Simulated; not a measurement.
# F6NaTl2RhFe, r2SCAN: a self-consistent calculation at fixed positions

Program: an electronic-structure code (development build), plane waves with its own PAW datasets. The cell is a crystal's, with a point defect. It was generated, and needn't be a real material.

## Input

Lengths are in Å, energies in eV and positions fractional. Keys for the starting density, mixing and convergence are left out.

```yaml
crystal:
  lattice:
    - [0.039273, 4.483083, 4.323013]
    - [4.300878, -0.066074, 4.42836]
    - [4.044915, 4.332467, 0.189889]
  atoms:
    - { symbol: F, position: [0.755062, 0.228265, 0.251075] }
    - { symbol: F, position: [0.260529, 0.763518, 0.231] }
    - { symbol: F, position: [0.222644, 0.766553, 0.762323] }
    - { symbol: F, position: [0.756928, 0.243264, 0.753187] }
    - { symbol: F, position: [0.237546, 0.213682, 0.781115] }
    - { symbol: F, position: [0.783155, 0.755148, 0.255423] }
    - { symbol: Na, position: [0.507231, 0.476802, 0.501089] }
    - { symbol: Tl, position: [0.241111, 0.232566, 0.278009] }
    - { symbol: Tl, position: [0.754791, 0.739583, 0.7691] }
    - { symbol: Rh, position: [0.025882, 0.96545, 0.031623] }
    - { symbol: Fe, position: [0.44047, 0.547798, 0.897328] }
kpoints:
  mp_grid: { grid: [4, 4, 4], shift: [0.5, 0.5, 0.0] }
magnetization:
  spin_polarized: false
scf:
  occupations: { method: gaussian, width: 0.0219 }
  lower_state_search: "off"
hamiltonian:
  pseudopotentials: { kind: paw }
  xc: r2scan
basis:
  ecutwfc: 500
```

## Result

- Free energy: -40161.6954 eV per cell, -3651.0632 eV per atom (its zero depends on the PAW datasets)
- Energy extrapolated to zero smearing: -40161.6946 eV per cell
- Valence electrons: 110
- k-points at the start of the run: 32
- Spin: not polarised

Electrons near each atom are the smooth valence density's integral over a sphere (radii in Å: F 0.96, Na 1.40, Tl 1.40, Rh 1.40, Fe 1.40). The spheres may overlap, only waves up to 11 Å⁻¹ are summed, and the values aren't ionic charges.

| Atom | Electrons |
|---|---|
| F 1 | 6.73 |
| F 2 | 6.76 |
| F 3 | 6.93 |
| F 4 | 6.70 |
| F 5 | 6.73 |
| F 6 | 6.74 |
| Na 7 | 8.63 |
| Tl 8 | 11.29 |
| Tl 9 | 11.28 |
| Rh 10 | 16.66 |
| Fe 11 | 17.05 |

Long-wave Fourier components of the smooth valence density, as its integral over the cell times exp(-iG·r), in electrons:

| h k l | d, Å | Re | Im |
|---|---|---|---|
| 0 1 0 | 5.119 | -2.92 | 6.15 |
| 1 1 1 | 5.013 | 18.9 | 6.25 |
| 1 0 0 | 4.939 | -3.16 | -6.91 |
| 0 0 1 | 4.716 | 18.5 | 5.54 |
| 1 0 1 | 4.436 | 6.67 | -16.0 |
| 1 1 0 | 4.272 | 28.3 | 0.38 |
| 0 1 1 | 4.142 | 2.39 | -1.66 |
| 2 1 1 | 3.112 | 15.5 | -10.2 |
| 1 -1 0 | 3.108 | 29.4 | -1.01 |
| 1 2 1 | 3.085 | 10.5 | -3.12 |
| 0 1 -1 | 3.044 | 12.7 | 17.1 |
| 1 1 2 | 2.952 | 21.2 | 3.22 |
| 1 0 -1 | 2.874 | 8.66 | 2.34 |
| 1 -1 1 | 2.690 | 5.83 | 6.53 |

This state isn't known to be the ground state.
